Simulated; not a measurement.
# Ir4Ga4, PBE: a self-consistent calculation at fixed positions

Program: an electronic-structure code (development build), plane waves with its own PAW datasets. The cell is a known structure type with other elements put in, then strained and with its atoms displaced. It was generated, and needn't be a real material.

## Input

Lengths are in Å, energies in eV and positions fractional. Keys for the starting density, mixing and convergence are left out.

```yaml
crystal:
  lattice:
    - [6.327363, -0.147515, 0.093466]
    - [-0.131779, 5.707013, -0.035512]
    - [0.051934, -0.022088, 3.491241]
  atoms:
    - { symbol: Ir, position: [0.198317, 0.980029, 0.27878] }
    - { symbol: Ir, position: [0.769288, 0.004313, 0.746433] }
    - { symbol: Ir, position: [0.694988, 0.47206, 0.759796] }
    - { symbol: Ir, position: [0.34371, 0.514718, 0.185351] }
    - { symbol: Ga, position: [0.592004, 0.190319, 0.30316] }
    - { symbol: Ga, position: [0.405486, 0.806944, 0.751184] }
    - { symbol: Ga, position: [0.099153, 0.340809, 0.743461] }
    - { symbol: Ga, position: [0.923325, 0.715126, 0.180535] }
kpoints:
  mp_grid: { grid: [3, 3, 5], shift: [0.5, 0.5, 0.0] }
magnetization:
  spin_polarized: false
scf:
  occupations: { method: fermi_dirac }
  lower_state_search: "off"
hamiltonian:
  pseudopotentials: { kind: paw }
  xc: pbe
basis:
  ecutwfc: 420
```

## Result

- Free energy: -62872.9575 eV per cell, -7859.1197 eV per atom (its zero depends on the PAW datasets)
- Energy extrapolated to zero smearing: -62872.8773 eV per cell
- Valence electrons: 120
- k-points at the start of the run: 23
- Spin: not polarised

Electrons near each atom are the smooth valence density's integral over a sphere (radii in Å: Ir 1.40, Ga 1.40). The spheres may overlap, only waves up to 11 Å⁻¹ are summed, and the values aren't ionic charges.

| Atom | Electrons |
|---|---|
| Ir 1 | 16.10 |
| Ir 2 | 16.18 |
| Ir 3 | 16.15 |
| Ir 4 | 16.18 |
| Ga 5 | 12.88 |
| Ga 6 | 12.81 |
| Ga 7 | 12.22 |
| Ga 8 | 12.48 |

Long-wave Fourier components of the smooth valence density, as its integral over the cell times exp(-iG·r), in electrons:

| h k l | d, Å | Re | Im |
|---|---|---|---|
| 1 0 0 | 6.320 | -6.43 | 0.74 |
| 0 1 0 | 5.702 | -0.26 | 1.86 |
| 1 -1 0 | 4.334 | -1.95 | -0.81 |
| 1 1 0 | 4.140 | 9.78 | 4.22 |
| 0 0 1 | 3.490 | 3.52 | 2.51 |
| 2 0 0 | 3.160 | -15.1 | -1.92 |
| 1 0 1 | 3.094 | -15.5 | -1.48 |
| 1 0 -1 | 3.018 | 19.9 | -0.42 |
| 0 1 -1 | 2.992 | -11.5 | 10.4 |
| 0 1 1 | 2.962 | -4.96 | 3.41 |
| 0 2 0 | 2.851 | 12.0 | 7.51 |
| 2 -1 0 | 2.820 | 24.1 | -5.90 |
| 1 -1 1 | 2.757 | -22.7 | -3.51 |
| 2 1 0 | 2.712 | -35.0 | -0.63 |

This state isn't known to be the ground state.
